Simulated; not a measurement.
# Cs2PdCl4, r2SCAN: a self-consistent calculation at fixed positions

Program: an electronic-structure code (development build), plane waves with its own PAW datasets. The cell matches entry 1532216 of the Crystallography Open Database, at 0.973 times its volume per atom.

## Input

Lengths are in Å, energies in eV and positions fractional. Keys for the starting density, mixing and convergence are left out.

```yaml
crystal:
  lattice:
    - [7.3487946, 0.0, 0.0]
    - [0.0, 7.3487946, 0.0]
    - [0.0, 0.0, 4.63692113]
  atoms:
    - { symbol: Cs, position: [0.0, 0.5, 0.5] }
    - { symbol: Cs, position: [0.5, 0.0, 0.5] }
    - { symbol: Pd, position: [0.0, 0.0, 0.0] }
    - { symbol: Cl, position: [0.221, 0.221, 0.0] }
    - { symbol: Cl, position: [0.779, 0.221, 0.0] }
    - { symbol: Cl, position: [0.779, 0.779, 0.0] }
    - { symbol: Cl, position: [0.221, 0.779, 0.0] }
kpoints:
  mp_grid: { grid: [3, 3, 4], shift: [0.5, 0.5, 0.5] }
magnetization:
  spin_polarized: false
scf:
  occupations: { method: fermi_dirac }
  lower_state_search: "off"
hamiltonian:
  pseudopotentials: { kind: paw }
  xc: r2scan
basis:
  ecutwfc: 500
```

## Result

- Free energy: -22703.2030 eV per cell, -3243.3147 eV per atom (its zero depends on the PAW datasets)
- Energy extrapolated to zero smearing: -22703.2030 eV per cell
- Valence electrons: 64
- k-points at the start of the run: 6
- Spin: not polarised

Electrons near each atom are the smooth valence density's integral over a sphere (radii in Å: Cs 1.40, Pd 1.40, Cl 1.28). The spheres may overlap, only waves up to 11 Å⁻¹ are summed, and the values aren't ionic charges.

| Atom | Electrons |
|---|---|
| Cs 1 | 6.69 |
| Cs 2 | 6.69 |
| Pd 3 | 17.44 |
| Cl 4 | 6.27 |
| Cl 5 | 6.27 |
| Cl 6 | 6.27 |
| Cl 7 | 6.27 |

Long-wave Fourier components of the smooth valence density, as its integral over the cell times exp(-iG·r), in electrons:

| h k l | d, Å | Re | Im |
|---|---|---|---|
| 0 1 0 | 7.349 | 21.2 | 0.00 |
| 1 0 0 | 7.349 | 21.2 | 0.00 |
| 1 1 0 | 5.196 | 4.01 | 0.00 |
| 1 -1 0 | 5.196 | 4.01 | 0.00 |
| 0 0 1 | 4.637 | 25.2 | 0.00 |
| 0 1 1 | 3.921 | 17.0 | 0.00 |
| 0 1 -1 | 3.921 | 17.0 | 0.00 |
| 1 0 1 | 3.921 | 17.0 | 0.00 |
| 1 0 -1 | 3.921 | 17.0 | 0.00 |
| 0 2 0 | 3.674 | 4.91 | 0.00 |
| 2 0 0 | 3.674 | 4.91 | 0.00 |
| 1 1 1 | 3.460 | 21.0 | 0.00 |
| 1 1 -1 | 3.460 | 21.0 | 0.00 |
| 1 -1 1 | 3.460 | 21.0 | 0.00 |

This state isn't known to be the ground state.
